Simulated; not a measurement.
# Cr2Br4Co2O6BaPr, PBE: a self-consistent calculation at fixed positions

Program: an electronic-structure code (development build), plane waves with its own PAW datasets. The cell is a stack of two films. It was generated, and needn't be a real material.

## Input

Lengths are in Å, energies in eV and positions fractional. Keys for the starting density, mixing and convergence are left out.

```yaml
crystal:
  lattice:
    - [7.473066, 0.069102, 0.106258]
    - [-0.055905, -5.937304, 0.073329]
    - [0.104763, -0.089363, 7.281349]
  atoms:
    - { symbol: Cr, position: [0.989795, 0.483304, 0.394964] }
    - { symbol: Cr, position: [0.46765, 0.979541, 0.133699] }
    - { symbol: Br, position: [0.344295, 0.742127, 0.380551] }
    - { symbol: Br, position: [0.629868, 0.184946, 0.369553] }
    - { symbol: Br, position: [0.117815, 0.271324, 0.106998] }
    - { symbol: Br, position: [0.854144, 0.699843, 0.125876] }
    - { symbol: Co, position: [0.286141, 0.64992, 0.702827] }
    - { symbol: Co, position: [0.795307, 0.693481, 0.686669] }
    - { symbol: O, position: [0.232691, 0.934926, 0.867088] }
    - { symbol: O, position: [0.224307, 0.430868, 0.911252] }
    - { symbol: O, position: [0.8064, 0.923572, 0.8658] }
    - { symbol: O, position: [0.797772, 0.438734, 0.855089] }
    - { symbol: Ba, position: [0.030161, 0.184376, 0.688129] }
    - { symbol: Pr, position: [0.515853, 0.143136, 0.687675] }
    - { symbol: O, position: [0.008236, 0.653788, 0.684119] }
    - { symbol: O, position: [0.534894, 0.680118, 0.694792] }
kpoints:
  mp_grid: { grid: [3, 3, 3], shift: [0.5, 0.0, 0.0] }
magnetization:
  spin_polarized: false
scf:
  occupations: { method: fermi_dirac }
  lower_state_search: "off"
hamiltonian:
  pseudopotentials: { kind: paw }
  xc: pbe
basis:
  ecutwfc: 420
```

## Result

- Free energy: -44416.6362 eV per cell, -2776.0398 eV per atom (its zero depends on the PAW datasets)
- Energy extrapolated to zero smearing: -44415.9923 eV per cell
- Valence electrons: 149
- k-points at the start of the run: 14
- Spin: not polarised

Electrons near each atom are the smooth valence density's integral over a sphere (radii in Å: Cr 1.40, Br 1.40, Co 1.39, O 0.95, Ba 1.40, Pr 1.40). The spheres may overlap, only waves up to 11 Å⁻¹ are summed, and the values aren't ionic charges.

| Atom | Electrons |
|---|---|
| Cr 1 | 12.93 |
| Cr 2 | 12.84 |
| Br 3 | 6.14 |
| Br 4 | 6.27 |
| Br 5 | 6.26 |
| Br 6 | 5.97 |
| Co 7 | 16.82 |
| Co 8 | 17.93 |
| O 9 | 5.46 |
| O 10 | 5.60 |
| O 11 | 5.49 |
| O 12 | 5.44 |
| Ba 13 | 7.49 |
| Pr 14 | 10.40 |
| O 15 | 5.71 |
| O 16 | 5.56 |

Long-wave Fourier components of the smooth valence density, as its integral over the cell times exp(-iG·r), in electrons:

| h k l | d, Å | Re | Im |
|---|---|---|---|
| 1 0 0 | 7.470 | 4.30 | -1.82 |
| 0 0 1 | 7.277 | -7.16 | 40.4 |
| 0 1 0 | 5.935 | -11.7 | 23.3 |
| 1 0 1 | 5.290 | -5.48 | -1.56 |
| 1 0 -1 | 5.139 | -2.32 | -7.58 |
| 1 -1 0 | 4.691 | -26.0 | 1.35 |
| 0 1 1 | 4.657 | -4.15 | -17.7 |
| 1 1 0 | 4.604 | -30.7 | -0.23 |
| 0 1 -1 | 4.544 | 37.7 | 4.53 |
| 1 1 1 | 3.958 | -11.0 | 6.88 |
| 1 -1 -1 | 3.946 | 10.0 | -15.9 |
| 1 -1 1 | 3.940 | 10.2 | 15.8 |
| 1 1 -1 | 3.827 | 2.23 | -14.7 |
| 2 0 0 | 3.735 | -2.57 | 16.1 |

This state isn't known to be the ground state.
